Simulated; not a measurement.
# C2SiOH6, PBE: a self-consistent calculation at fixed positions

Program: an electronic-structure code (development build), plane waves with its own PAW datasets. The system is an isolated atom, molecule or cluster in a periodic box.

## Input

Lengths are in Å, energies in eV and positions fractional. Keys for the starting density, mixing and convergence are left out.

```yaml
crystal:
  lattice:
    - [15.327753, 0.0, 0.0]
    - [0.0, 15.118442, 0.0]
    - [0.0, 0.0, 13.631282]
  atoms:
    - { symbol: C, position: [0.496226136, 0.456515771, 0.466269472] }
    - { symbol: Si, position: [0.573356315, 0.439150065, 0.543708067] }
    - { symbol: O, position: [0.490142705, 0.543108806, 0.414937628] }
    - { symbol: C, position: [0.395521329, 0.572337665, 0.441592272] }
    - { symbol: H, position: [0.436821885, 0.414443487, 0.465316969] }
    - { symbol: H, position: [0.57865972, 0.359696817, 0.601060606] }
    - { symbol: H, position: [0.645215099, 0.506595124, 0.558101226] }
    - { symbol: H, position: [0.393035499, 0.640303183, 0.399438566] }
    - { symbol: H, position: [0.392902924, 0.577156018, 0.508967396] }
    - { symbol: H, position: [0.354784901, 0.53082913, 0.398939394] }
kpoints:
  mp_grid: { grid: [1, 1, 1], shift: [0.0, 0.0, 0.0] }
magnetization:
  spin_polarized: false
scf:
  occupations: { method: fermi_dirac }
  lower_state_search: "off"
hamiltonian:
  pseudopotentials: { kind: paw }
  xc: pbe
basis:
  ecutwfc: 420
```

## Result

- Free energy: -1796.1678 eV per cell, -179.6168 eV per atom (its zero depends on the PAW datasets)
- Energy extrapolated to zero smearing: -1796.1678 eV per cell
- Valence electrons: 24
- k-points at the start of the run: 1
- Spin: not polarised

Electrons near each atom are the smooth valence density's integral over a sphere (radii in Å: C 1.06, Si 1.40, O 0.95, H 0.66). The spheres may overlap, only waves up to 11 Å⁻¹ are summed, and the values aren't ionic charges.

| Atom | Electrons |
|---|---|
| C 1 | 4.38 |
| Si 2 | 4.36 |
| O 3 | 5.73 |
| C 4 | 4.62 |
| H 5 | 0.84 |
| H 6 | 0.74 |
| H 7 | 0.69 |
| H 8 | 0.78 |
| H 9 | 1.12 |
| H 10 | 0.92 |

Long-wave Fourier components of the smooth valence density, as its integral over the cell times exp(-iG·r), in electrons:

| h k l | d, Å | Re | Im |
|---|---|---|---|
| 1 0 0 | 15.328 | -20.9 | -2.19 |
| 0 1 0 | 15.118 | -21.4 | 1.03 |
| 0 0 1 | 13.631 | -21.3 | -4.67 |
| 1 1 0 | 10.764 | 21.4 | 1.26 |
| 1 -1 0 | 10.764 | 16.0 | 2.53 |
| 1 0 1 | 10.186 | 15.8 | 6.24 |
| 1 0 -1 | 10.186 | 21.4 | -2.36 |
| 0 1 1 | 10.124 | 21.5 | 3.59 |
| 0 1 -1 | 10.124 | 16.7 | -5.17 |
| 1 1 1 | 8.447 | -18.6 | -5.64 |
| 1 1 -1 | 8.447 | -19.4 | 3.18 |
| 1 -1 1 | 8.447 | -9.97 | -5.82 |
| 1 -1 -1 | 8.447 | -18.7 | 1.60 |
| 2 0 0 | 7.664 | 13.5 | 3.37 |

This state isn't known to be the ground state.
